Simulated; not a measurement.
# Pb2O2C, PBE: a self-consistent calculation at fixed positions

Program: an electronic-structure code (development build), plane waves with its own PAW datasets. The cell is a known structure type with other elements put in, at an estimated volume. It was generated, and needn't be a real material.

## Input

Lengths are in Å, energies in eV and positions fractional. Keys for the starting density, mixing and convergence are left out.

```yaml
crystal:
  lattice:
    - [0.0, 3.650765, 0.0]
    - [3.650765, 0.0, 0.0]
    - [1.825383, 1.825383, -6.069047]
  atoms:
    - { symbol: Pb, position: [0.15, 0.15, 0.7], spin: 1.0 }
    - { symbol: Pb, position: [0.85, 0.85, 0.3] }
    - { symbol: O, position: [0.75, 0.25, 0.5] }
    - { symbol: O, position: [0.25, 0.75, 0.5] }
    - { symbol: C, position: [0.5, 0.5, 0.0] }
kpoints:
  mp_grid: { grid: [5, 5, 3], shift: [0.0, 0.0, 0.0] }
magnetization:
  spin_polarized: true
scf:
  occupations: { method: fermi_dirac, width: 0.03 }
hamiltonian:
  pseudopotentials: { kind: paw }
  xc: pbe
basis:
  ecutwfc: 420
total_charge: 1.0
```

## Result

- Free energy: -25199.5814 eV per cell, -5039.9163 eV per atom (its zero depends on the PAW datasets)
- Energy extrapolated to zero smearing: -25199.5767 eV per cell
- Valence electrons: 43
- k-points at the start of the run: 24
- Spin: collinear
- Total spin moment of the cell: about -1.4 μB

Electrons near each atom are the smooth valence density's integral over a sphere (radii in Å: Pb 1.40, O 0.95, C 1.06). The spheres may overlap, only waves up to 11 Å⁻¹ are summed, and the values aren't ionic charges. The spin moments are the program's own, from other spheres that don't overlap.

| Atom | Electrons | Spin moment, μB |
|---|---|---|
| Pb 1 | 11.98 | 0.02 |
| Pb 2 | 11.98 | 0.02 |
| O 3 | 5.68 | 0.04 |
| O 4 | 5.68 | 0.04 |
| C 5 | 2.91 | -1.41 |

Long-wave Fourier components of the smooth valence density, as its integral over the cell times exp(-iG·r), in electrons:

| h k l | d, Å | Re | Im |
|---|---|---|---|
| 0 0 1 | 6.069 | -14.9 | 0.00 |
| 0 1 0 | 3.496 | 7.62 | 0.00 |
| 0 1 1 | 3.496 | 7.62 | 0.00 |
| 1 0 0 | 3.496 | 7.62 | 0.00 |
| 1 0 1 | 3.496 | 7.62 | 0.00 |
| 0 0 2 | 3.034 | -1.04 | 0.00 |
| 0 1 2 | 2.711 | -14.5 | 0.00 |
| 0 1 -1 | 2.711 | -14.5 | 0.00 |
| 1 0 2 | 2.711 | -14.5 | 0.00 |
| 1 0 -1 | 2.711 | -14.5 | 0.00 |
| 1 1 1 | 2.582 | 6.33 | 0.00 |
| 1 -1 0 | 2.582 | 6.33 | 0.00 |
| 1 1 0 | 2.376 | 5.48 | 0.00 |
| 1 1 2 | 2.376 | 5.48 | 0.00 |

This state isn't known to be the ground state.
